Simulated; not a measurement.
# H2O4In2, PBEsol with spin-orbit coupling: a self-consistent calculation at fixed positions

Program: an electronic-structure code (development build), plane waves with its own PAW datasets. The cell matches entry 1527723 of the Crystallography Open Database, at 0.998 times its volume per atom.

## Input

Lengths are in Å, energies in eV and positions fractional. Keys for the starting density, mixing and convergence are left out.

```yaml
crystal:
  lattice:
    - [5.25693972, 0.0, 0.0]
    - [0.0, 4.55734698, 0.0]
    - [0.0, 0.0, 3.26809751]
  atoms:
    - { symbol: H, position: [0.52, 0.213, 0.0] }
    - { symbol: H, position: [0.02, 0.787, 0.5] }
    - { symbol: O, position: [0.636, 0.018, 0.0] }
    - { symbol: O, position: [0.136, 0.982, 0.5] }
    - { symbol: O, position: [0.362, 0.478, 0.0] }
    - { symbol: O, position: [0.862, 0.522, 0.5] }
    - { symbol: In, position: [0.0, 0.26438, 0.0] }
    - { symbol: In, position: [0.5, 0.73562, 0.5] }
kpoints:
  mp_grid: { grid: [4, 4, 6], shift: [0.0, 0.5, 0.5] }
magnetization:
  noncollinear: true
  spin_orbit: true
scf:
  occupations: { method: fermi_dirac }
hamiltonian:
  pseudopotentials: { kind: paw_fr }
  xc: pbesol
basis:
  ecutwfc: 420
```

## Result

- Free energy: -13330.6916 eV per cell, -1666.3364 eV per atom (its zero depends on the PAW datasets)
- Energy extrapolated to zero smearing: -13330.6916 eV per cell
- Valence electrons: 52
- k-points at the start of the run: 18
- Spin: spinor wavefunctions, with every site's spin moment under 0.01 μB

Electrons near each atom are the smooth valence density's integral over a sphere (radii in Å: H 0.66, O 0.95, In 1.40). The spheres may overlap, only waves up to 11 Å⁻¹ are summed, and the values aren't ionic charges.

| Atom | Electrons |
|---|---|
| H 1 | 0.87 |
| H 2 | 0.87 |
| O 3 | 5.80 |
| O 4 | 5.80 |
| O 5 | 5.70 |
| O 6 | 5.70 |
| In 7 | 11.69 |
| In 8 | 11.69 |

Long-wave Fourier components of the smooth valence density, as its integral over the cell times exp(-iG·r), in electrons:

| h k l | d, Å | Re | Im |
|---|---|---|---|
| 0 1 0 | 4.557 | -1.48 | 0.00 |
| 1 1 0 | 3.443 | -0.03 | -13.9 |
| 1 -1 0 | 3.443 | 0.03 | 13.9 |
| 1 0 1 | 2.776 | 1.98 | 0.01 |
| 1 0 -1 | 2.776 | 1.98 | 0.01 |
| 0 1 1 | 2.656 | 0.00 | -16.4 |
| 0 1 -1 | 2.656 | 0.00 | -16.4 |
| 2 0 0 | 2.628 | 11.8 | -0.24 |
| 1 1 1 | 2.370 | -1.35 | 11.2 |
| 1 1 -1 | 2.370 | -1.35 | 11.2 |
| 1 -1 1 | 2.370 | -1.35 | 11.2 |
| 1 -1 -1 | 2.370 | -1.35 | 11.2 |
| 0 2 0 | 2.279 | 1.84 | 0.00 |
| 2 1 0 | 2.277 | -0.69 | -14.0 |

This state isn't known to be the ground state.
